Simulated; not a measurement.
# Rh3Th, r2SCAN: a self-consistent calculation at fixed positions

Program: an electronic-structure code (development build), plane waves with its own PAW datasets. The cell is strained, with displaced atoms. It was generated, and needn't be a real material.

## Input

Lengths are in Å, energies in eV and positions fractional. Keys for the starting density, mixing and convergence are left out.

```yaml
crystal:
  lattice:
    - [4.075291, -0.044069, -0.025536]
    - [-0.044069, 4.062136, -0.010104]
    - [-0.025536, -0.010104, 4.267796]
  atoms:
    - { symbol: Rh, position: [0.005657, 0.511705, 0.475038] }
    - { symbol: Rh, position: [0.500101, 0.008573, 0.504354] }
    - { symbol: Rh, position: [0.499761, 0.481347, 0.008567] }
    - { symbol: Th, position: [0.014457, 0.994831, 0.00834] }
kpoints:
  mp_grid: { grid: [5, 5, 4], shift: [0.5, 0.5, 0.0] }
magnetization:
  spin_polarized: false
scf:
  occupations: { method: cold, width: 0.1204 }
  lower_state_search: "off"
hamiltonian:
  pseudopotentials: { kind: paw }
  xc: r2scan
basis:
  ecutwfc: 500
```

## Result

- Free energy: -32493.1669 eV per cell, -8123.2917 eV per atom (its zero depends on the PAW datasets)
- Energy extrapolated to zero smearing: -32493.1665 eV per cell
- Valence electrons: 63
- k-points at the start of the run: 51
- Spin: not polarised

Electrons near each atom are the smooth valence density's integral over a sphere (radii in Å: Rh 1.40, Th 1.40). The spheres may overlap, only waves up to 11 Å⁻¹ are summed, and the values aren't ionic charges.

| Atom | Electrons |
|---|---|
| Rh 1 | 16.34 |
| Rh 2 | 16.32 |
| Rh 3 | 16.37 |
| Th 4 | 8.80 |

Long-wave Fourier components of the smooth valence density, as its integral over the cell times exp(-iG·r), in electrons:

| h k l | d, Å | Re | Im |
|---|---|---|---|
| 0 0 1 | 4.268 | -6.64 | -2.82 |
| 1 0 0 | 4.074 | -6.88 | -1.06 |
| 0 1 0 | 4.061 | -6.74 | -1.07 |
| 1 0 -1 | 2.965 | -6.68 | 1.60 |
| 0 1 -1 | 2.950 | -7.02 | -3.64 |
| 0 1 1 | 2.935 | -6.86 | 0.98 |
| 1 0 1 | 2.929 | -6.83 | -1.57 |
| 1 -1 0 | 2.908 | -6.95 | -2.62 |
| 1 1 0 | 2.846 | -6.85 | 2.70 |
| 1 -1 -1 | 2.409 | 27.8 | -1.01 |
| 1 -1 1 | 2.397 | 27.4 | 0.07 |
| 1 1 -1 | 2.381 | 27.1 | -1.02 |
| 1 1 1 | 2.354 | 27.0 | 0.05 |
| 0 0 2 | 2.134 | 23.0 | 0.92 |

This state isn't known to be the ground state.
